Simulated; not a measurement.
# Si4Ir4La2, a composed functional: a self-consistent calculation at fixed positions

Program: an electronic-structure code (development build), plane waves with its own PAW datasets. The cell is strained, with displaced atoms. It was generated, and needn't be a real material.

## Input

Lengths are in Å, energies in eV and positions fractional. Keys for the starting density, mixing and convergence are left out.

```yaml
crystal:
  lattice:
    - [-0.00426, 8.581664, -0.277573]
    - [4.09012, -0.00213, 0.039522]
    - [1.994529, 2.318054, -4.883017]
  atoms:
    - { symbol: Si, position: [0.198082, 0.372906, 0.25163] }
    - { symbol: Si, position: [0.686839, 0.356827, 0.279766] }
    - { symbol: Si, position: [0.290366, 0.631744, 0.726347] }
    - { symbol: Si, position: [0.851315, 0.626438, 0.730185] }
    - { symbol: Ir, position: [0.38299, 0.287622, 0.463068] }
    - { symbol: Ir, position: [0.88121, 0.27927, 0.506984] }
    - { symbol: Ir, position: [0.113143, 0.692941, 0.502045] }
    - { symbol: Ir, position: [0.619932, 0.697486, 0.51724] }
    - { symbol: La, position: [0.998329, 0.019958, 0.010522] }
    - { symbol: La, position: [0.484361, 0.019029, 0.039672] }
kpoints:
  mp_grid: { grid: [3, 5, 4], shift: [0.5, 0.0, 0.5] }
magnetization:
  spin_polarized: false
scf:
  occupations: { method: fermi_dirac }
  lower_state_search: "off"
hamiltonian:
  pseudopotentials: { kind: paw }
  xc: { exchange: { slater: 0.65, rpw86: 0.35 }, correlation: pbe }
basis:
  ecutwfc: 420
```

## Result

- Free energy: -61597.2195 eV per cell, -6159.7219 eV per atom (its zero depends on the PAW datasets)
- Energy extrapolated to zero smearing: -61597.1195 eV per cell
- Valence electrons: 106
- k-points at the start of the run: 30
- Spin: not polarised

Electrons near each atom are the smooth valence density's integral over a sphere (radii in Å: Si 1.40, Ir 1.40, La 1.40). The spheres may overlap, only waves up to 11 Å⁻¹ are summed, and the values aren't ionic charges.

| Atom | Electrons |
|---|---|
| Si 1 | 4.28 |
| Si 2 | 4.19 |
| Si 3 | 3.97 |
| Si 4 | 4.77 |
| Ir 5 | 16.40 |
| Ir 6 | 16.38 |
| Ir 7 | 16.76 |
| Ir 8 | 16.20 |
| La 9 | 8.35 |
| La 10 | 8.37 |

Long-wave Fourier components of the smooth valence density, as its integral over the cell times exp(-iG·r), in electrons:

| h k l | d, Å | Re | Im |
|---|---|---|---|
| 1 0 0 | 7.639 | 1.30 | -0.80 |
| 1 0 1 | 5.321 | -3.70 | 2.64 |
| 0 0 1 | 4.824 | -41.2 | -3.17 |
| 2 0 1 | 4.018 | 6.23 | 0.06 |
| 2 0 0 | 3.819 | 11.2 | 1.53 |
| 0 1 0 | 3.792 | -6.93 | -2.39 |
| 0 1 1 | 3.739 | 15.5 | -2.58 |
| 1 -1 0 | 3.657 | -0.27 | -0.43 |
| 1 1 1 | 3.633 | 3.33 | 0.80 |
| 1 0 -1 | 3.432 | 2.44 | -4.30 |
| 1 1 0 | 3.185 | -0.26 | 0.87 |
| 1 -1 -1 | 3.138 | 2.39 | 0.77 |
| 2 1 1 | 2.958 | -25.6 | -5.05 |
| 2 -1 0 | 2.958 | -27.2 | 3.60 |

This state isn't known to be the ground state.
